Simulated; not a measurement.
# Ga2O2, PBE0: a self-consistent calculation at fixed positions

Program: an electronic-structure code (development build), plane waves with its own PAW datasets. The cell is a known structure type with other elements put in, then strained and with its atoms displaced. It was generated, and needn't be a real material.

## Input

Lengths are in Å, energies in eV and positions fractional. Keys for the starting density, mixing and convergence are left out.

```yaml
crystal:
  lattice:
    - [3.387537, 0.033475, 0.048086]
    - [0.033475, 3.409842, -0.003259]
    - [0.061134, -0.004144, 4.464603]
  atoms:
    - { symbol: Ga, position: [0.294154, 0.222433, 0.277641] }
    - { symbol: Ga, position: [0.769579, 0.748956, 0.754908] }
    - { symbol: O, position: [0.745568, 0.24824, 0.974912] }
    - { symbol: O, position: [0.197679, 0.774499, 0.06994] }
kpoints:
  mp_grid: { grid: [3, 3, 3], shift: [0, 0, 0] }
magnetization:
  spin_polarized: false
scf:
  occupations: { method: fermi_dirac }
hamiltonian:
  pseudopotentials: { kind: paw }
  xc: pbe0
basis:
  ecutwfc: 420
```

## Result

The hybrid ran on the mesh above. Its free energy and density were then corrected to a 5×5×4 mesh, by adding the change that a PBE run showed between the two meshes.

- Free energy: -8699.5696 eV per cell, -2174.8924 eV per atom (its zero depends on the PAW datasets)
- Valence electrons: 38
- k-points at the start of the run: 14
- Spin: not polarised

Electrons near each atom are the smooth valence density's integral over a sphere (radii in Å: Ga 1.40, O 0.95). The spheres may overlap, only waves up to 11 Å⁻¹ are summed, and the values aren't ionic charges.

| Atom | Electrons |
|---|---|
| Ga 1 | 12.32 |
| Ga 2 | 12.17 |
| O 3 | 5.74 |
| O 4 | 5.75 |

Long-wave Fourier components of the smooth valence density, as its integral over the cell times exp(-iG·r), in electrons:

| h k l | d, Å | Re | Im |
|---|---|---|---|
| 0 0 1 | 4.463 | 8.59 | -1.28 |
| 0 1 0 | 3.409 | 2.38 | 0.10 |
| 1 0 0 | 3.386 | -0.05 | 0.55 |
| 1 0 1 | 2.735 | -17.4 | 4.95 |
| 0 1 -1 | 2.712 | 14.6 | 3.06 |
| 0 1 1 | 2.706 | -13.9 | -0.45 |
| 1 0 -1 | 2.662 | 20.2 | -0.50 |
| 1 1 0 | 2.427 | -8.26 | 2.59 |
| 1 -1 0 | 2.379 | 7.84 | -6.29 |
| 0 0 2 | 2.232 | -9.06 | 1.42 |
| 1 1 1 | 2.148 | 7.48 | -0.44 |
| 1 -1 1 | 2.118 | -9.65 | 0.57 |
| 1 1 -1 | 2.116 | 7.08 | 1.49 |
| 1 -1 -1 | 2.081 | -3.87 | -2.35 |

This state isn't known to be the ground state.
